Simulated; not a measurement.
# La2S2O2Ag2, a composed functional: a self-consistent calculation at fixed positions

Program: an electronic-structure code (development build), plane waves with its own PAW datasets. The cell is strained, with displaced atoms. It was generated, and needn't be a real material.

## Input

Lengths are in Å, energies in eV and positions fractional. Keys for the starting density, mixing and convergence are left out.

```yaml
crystal:
  lattice:
    - [4.017177, 0.0004, 0.011805]
    - [0.0004, 3.932302, 0.030095]
    - [0.026307, 0.067065, 8.838107]
  atoms:
    - { symbol: La, position: [0.253507, 0.261887, 0.143986] }
    - { symbol: La, position: [0.741393, 0.75504, 0.860811] }
    - { symbol: S, position: [0.243413, 0.24464, 0.71227] }
    - { symbol: S, position: [0.750388, 0.739983, 0.308906] }
    - { symbol: O, position: [0.731962, 0.241534, 0.994158] }
    - { symbol: O, position: [0.248621, 0.760507, 0.001473] }
    - { symbol: Ag, position: [0.741439, 0.252121, 0.49508] }
    - { symbol: Ag, position: [0.255024, 0.762894, 0.509797] }
kpoints:
  mp_grid: { grid: [5, 5, 2], shift: [0.0, 0.0, 0.0] }
magnetization:
  spin_polarized: false
scf:
  occupations: { method: fermi_dirac }
  lower_state_search: "off"
hamiltonian:
  pseudopotentials: { kind: paw }
  xc: { exchange: b88, correlation: pbe }
basis:
  ecutwfc: 420
```

## Result

- Free energy: -30725.4740 eV per cell, -3840.6843 eV per atom (its zero depends on the PAW datasets)
- Energy extrapolated to zero smearing: -30725.4740 eV per cell
- Valence electrons: 84
- k-points at the start of the run: 26
- Spin: not polarised

Electrons near each atom are the smooth valence density's integral over a sphere (radii in Å: La 1.40, S 1.32, O 0.95, Ag 1.40). The spheres may overlap, only waves up to 11 Å⁻¹ are summed, and the values aren't ionic charges.

| Atom | Electrons |
|---|---|
| La 1 | 8.31 |
| La 2 | 8.38 |
| S 3 | 5.34 |
| S 4 | 5.38 |
| O 5 | 5.74 |
| O 6 | 5.74 |
| Ag 7 | 18.14 |
| Ag 8 | 18.12 |

Long-wave Fourier components of the smooth valence density, as its integral over the cell times exp(-iG·r), in electrons:

| h k l | d, Å | Re | Im |
|---|---|---|---|
| 0 0 1 | 8.837 | -15.4 | 0.78 |
| 0 0 2 | 4.419 | 32.1 | 0.35 |
| 1 0 0 | 4.017 | -2.12 | -0.05 |
| 0 1 0 | 3.932 | 1.26 | -0.03 |
| 1 0 1 | 3.665 | -0.22 | -0.37 |
| 1 0 -1 | 3.649 | 0.99 | -0.32 |
| 0 1 1 | 3.613 | -3.17 | 0.63 |
| 0 1 -1 | 3.572 | 2.25 | -1.05 |
| 1 0 2 | 2.981 | -15.2 | 0.43 |
| 1 0 -2 | 2.964 | 11.9 | 0.83 |
| 0 1 2 | 2.960 | -6.48 | 0.66 |
| 0 0 3 | 2.946 | -18.8 | 0.99 |
| 0 1 -2 | 2.915 | 9.14 | 0.35 |
| 1 1 0 | 2.810 | 20.8 | -0.45 |

This state isn't known to be the ground state.
